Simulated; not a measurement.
# P2Fe2Sr, a composed functional: a self-consistent calculation at fixed positions

Program: an electronic-structure code (development build), plane waves with its own PAW datasets. The cell is a known structure type with other elements put in, then strained and with its atoms displaced. It was generated, and needn't be a real material.

## Input

Lengths are in Å, energies in eV and positions fractional. Keys for the starting density, mixing and convergence are left out.

```yaml
crystal:
  lattice:
    - [-0.011084, 3.873748, 0.011981]
    - [4.048811, -0.011084, -0.076821]
    - [2.118352, 1.915816, -5.170876]
  atoms:
    - { symbol: P, position: [0.381902, 0.370546, 0.279763] }
    - { symbol: P, position: [0.641754, 0.640415, 0.724559] }
    - { symbol: Fe, position: [0.757357, 0.242775, 0.495489], spin: 4.0 }
    - { symbol: Fe, position: [0.253363, 0.769427, 0.496763], spin: -4.0 }
    - { symbol: Sr, position: [0.999565, 0.996096, 0.007573] }
kpoints:
  mp_grid: { grid: [5, 5, 4], shift: [0, 0, 0] }
magnetization:
  spin_polarized: true
scf:
  occupations: { method: fermi_dirac }
hamiltonian:
  pseudopotentials: { kind: paw }
  xc:
    exchange: pbe
    correlation: pbe
    exx: { coeff: 0.184, omega: 0.262 }
basis:
  ecutwfc: 420
```

## Result

- Free energy: -14019.6032 eV per cell, -2803.9206 eV per atom (its zero depends on the PAW datasets)
- Energy extrapolated to zero smearing: -14019.5805 eV per cell
- Valence electrons: 52
- k-points at the start of the run: 51
- Spin: collinear
- Total spin moment of the cell: about 0.0 μB

Electrons near each atom are the smooth valence density's integral over a sphere (radii in Å: P 1.39, Fe 1.40, Sr 1.40). The spheres may overlap, only waves up to 11 Å⁻¹ are summed, and the values aren't ionic charges. The spin moments are the program's own, from other spheres that don't overlap.

| Atom | Electrons | Spin moment, μB |
|---|---|---|
| P 1 | 5.04 | 0.00 |
| P 2 | 4.94 | 0.00 |
| Fe 3 | 16.09 | 2.35 |
| Fe 4 | 16.07 | -2.40 |
| Sr 5 | 8.14 | 0.00 |

Long-wave Fourier components of the smooth valence density, as its integral over the cell times exp(-iG·r), in electrons:

| h k l | d, Å | Re | Im |
|---|---|---|---|
| 0 0 1 | 5.136 | -22.1 | -1.02 |
| 0 1 1 | 3.815 | 0.28 | 0.06 |
| 0 1 0 | 3.717 | 4.48 | 0.18 |
| 1 0 0 | 3.632 | 2.54 | 0.27 |
| 1 0 1 | 3.617 | 2.45 | 0.02 |
| 1 -1 0 | 2.806 | -14.6 | -0.33 |
| 1 1 1 | 2.791 | -14.6 | 0.57 |
| 0 1 2 | 2.664 | 8.28 | -0.41 |
| 1 0 -1 | 2.573 | 5.39 | 0.08 |
| 0 0 2 | 2.568 | 22.0 | 0.73 |
| 0 1 -1 | 2.566 | 4.12 | 0.32 |
| 1 0 2 | 2.558 | 5.90 | -0.56 |
| 1 -1 -1 | 2.495 | 23.5 | -0.29 |
| 1 1 2 | 2.475 | 23.1 | -0.62 |

This state isn't known to be the ground state.
